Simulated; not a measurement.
# O4Cl4Ti4, a composed functional: a self-consistent calculation at fixed positions

Program: an electronic-structure code (development build), plane waves with its own PAW datasets. The cell is strained, with displaced atoms. It was generated, and needn't be a real material.

## Input

Lengths are in Å, energies in eV and positions fractional. Keys for the starting density, mixing and convergence are left out.

```yaml
crystal:
  lattice:
    - [3.937339, 3.321396, -0.030662]
    - [-3.806151, 3.173619, 0.03468]
    - [-0.069424, 0.004809, 8.36273]
  atoms:
    - { symbol: O, position: [0.764474, 0.002921, 0.940035] }
    - { symbol: O, position: [0.258493, 0.473575, 0.93721] }
    - { symbol: O, position: [0.258425, 0.995325, 0.064875] }
    - { symbol: O, position: [0.76218, 0.514545, 0.055405] }
    - { symbol: Cl, position: [0.246921, 0.016156, 0.663851] }
    - { symbol: Cl, position: [0.723867, 0.497354, 0.680042] }
    - { symbol: Cl, position: [0.758427, 0.996829, 0.323245] }
    - { symbol: Cl, position: [0.253189, 0.498847, 0.323984] }
    - { symbol: Ti, position: [0.503811, 0.258141, 0.895688] }
    - { symbol: Ti, position: [0.015845, 0.763421, 0.866788] }
    - { symbol: Ti, position: [0.005092, 0.242941, 0.10776] }
    - { symbol: Ti, position: [0.498282, 0.767088, 0.11966] }
kpoints:
  mp_grid: { grid: [4, 4, 2], shift: [0.0, 0.0, 0.5] }
magnetization:
  spin_polarized: false
scf:
  occupations: { method: fermi_dirac }
  lower_state_search: "off"
hamiltonian:
  pseudopotentials: { kind: paw }
  xc: { exchange: { b88: 0.42, slater: 0.58 }, correlation: vwn5 }
basis:
  ecutwfc: 420
```

## Result

- Free energy: -16480.8926 eV per cell, -1373.4077 eV per atom (its zero depends on the PAW datasets)
- Energy extrapolated to zero smearing: -16480.7248 eV per cell
- Valence electrons: 100
- k-points at the start of the run: 16
- Spin: not polarised

Electrons near each atom are the smooth valence density's integral over a sphere (radii in Å: O 0.95, Cl 1.28, Ti 1.40). The spheres may overlap, only waves up to 11 Å⁻¹ are summed, and the values aren't ionic charges.

| Atom | Electrons |
|---|---|
| O 1 | 5.73 |
| O 2 | 5.75 |
| O 3 | 5.77 |
| O 4 | 5.70 |
| Cl 5 | 6.25 |
| Cl 6 | 6.28 |
| Cl 7 | 6.27 |
| Cl 8 | 6.25 |
| Ti 9 | 11.55 |
| Ti 10 | 11.11 |
| Ti 11 | 11.30 |
| Ti 12 | 11.37 |

Long-wave Fourier components of the smooth valence density, as its integral over the cell times exp(-iG·r), in electrons:

| h k l | d, Å | Re | Im |
|---|---|---|---|
| 0 0 1 | 8.362 | 42.4 | 0.37 |
| 1 0 0 | 5.072 | -0.33 | -1.20 |
| 0 1 0 | 4.880 | 1.79 | -0.97 |
| 1 0 -1 | 4.356 | -0.07 | -0.97 |
| 1 0 1 | 4.318 | -0.26 | 0.87 |
| 0 1 1 | 4.237 | 1.22 | -2.84 |
| 0 1 -1 | 4.193 | 0.28 | -0.40 |
| 0 0 2 | 4.181 | 7.47 | -0.26 |
| 1 -1 0 | 3.869 | 2.58 | -0.15 |
| 1 -1 -1 | 3.534 | -29.1 | -1.29 |
| 1 -1 1 | 3.489 | 29.2 | 1.99 |
| 1 1 0 | 3.246 | 0.99 | -0.04 |
| 1 0 -2 | 3.242 | -0.62 | -0.98 |
| 1 0 2 | 3.211 | -1.54 | 0.84 |

This state isn't known to be the ground state.
